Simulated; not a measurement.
# Cr2C2Cl, r2SCAN: a self-consistent calculation at fixed positions

Program: an electronic-structure code (development build), plane waves with its own PAW datasets. The cell is a known structure type with other elements put in, at an estimated volume. It was generated, and needn't be a real material.

## Input

Lengths are in Å, energies in eV and positions fractional. Keys for the starting density, mixing and convergence are left out.

```yaml
crystal:
  lattice:
    - [3.52971329, 0.0, 0.0]
    - [-1.76485665, 3.05682406, 0.0]
    - [0.0, 0.0, 6.08005378]
  atoms:
    - { symbol: Cr, position: [0.33333, 0.66667, 0.3773] }
    - { symbol: Cr, position: [0.66667, 0.33333, 0.6227] }
    - { symbol: C, position: [0.33333, 0.66667, 0.7346] }
    - { symbol: C, position: [0.66667, 0.33333, 0.2654] }
    - { symbol: Cl, position: [0.0, 0.0, 0.0] }
kpoints:
  mp_grid: { grid: [6, 6, 3], shift: [0.0, 0.0, 0.5] }
magnetization:
  spin_polarized: false
scf:
  occupations: { method: fermi_dirac, width: 0.0724 }
  lower_state_search: "off"
hamiltonian:
  pseudopotentials: { kind: paw }
  xc: r2scan
basis:
  ecutwfc: 500
```

## Result

- Free energy: -8345.6685 eV per cell, -1669.1337 eV per atom (its zero depends on the PAW datasets)
- Energy extrapolated to zero smearing: -8345.6364 eV per cell
- Valence electrons: 43
- k-points at the start of the run: 17
- Spin: not polarised

Electrons near each atom are the smooth valence density's integral over a sphere (radii in Å: Cr 1.40, C 1.06, Cl 1.28). The spheres may overlap, only waves up to 11 Å⁻¹ are summed, and the values aren't ionic charges.

| Atom | Electrons |
|---|---|
| Cr 1 | 13.61 |
| Cr 2 | 13.61 |
| C 3 | 3.56 |
| C 4 | 3.56 |
| Cl 5 | 6.11 |

Long-wave Fourier components of the smooth valence density, as its integral over the cell times exp(-iG·r), in electrons:

| h k l | d, Å | Re | Im |
|---|---|---|---|
| 0 0 1 | 6.080 | -12.7 | 0.00 |
| 0 1 0 | 3.057 | -8.27 | 0.00 |
| 1 0 0 | 3.057 | -8.27 | 0.00 |
| 1 -1 0 | 3.057 | -8.27 | 0.00 |
| 0 0 2 | 3.040 | -0.27 | 0.00 |
| 0 1 1 | 2.731 | 16.4 | 0.00 |
| 0 1 -1 | 2.731 | 2.68 | 0.00 |
| 1 0 1 | 2.731 | 2.68 | 0.00 |
| 1 0 -1 | 2.731 | 16.4 | 0.00 |
| 1 -1 1 | 2.731 | 16.4 | 0.00 |
| 1 -1 -1 | 2.731 | 2.68 | 0.00 |
| 0 1 2 | 2.155 | -9.00 | 0.00 |
| 0 1 -2 | 2.155 | 14.6 | 0.00 |
| 1 0 2 | 2.155 | 14.6 | 0.00 |

This state isn't known to be the ground state.
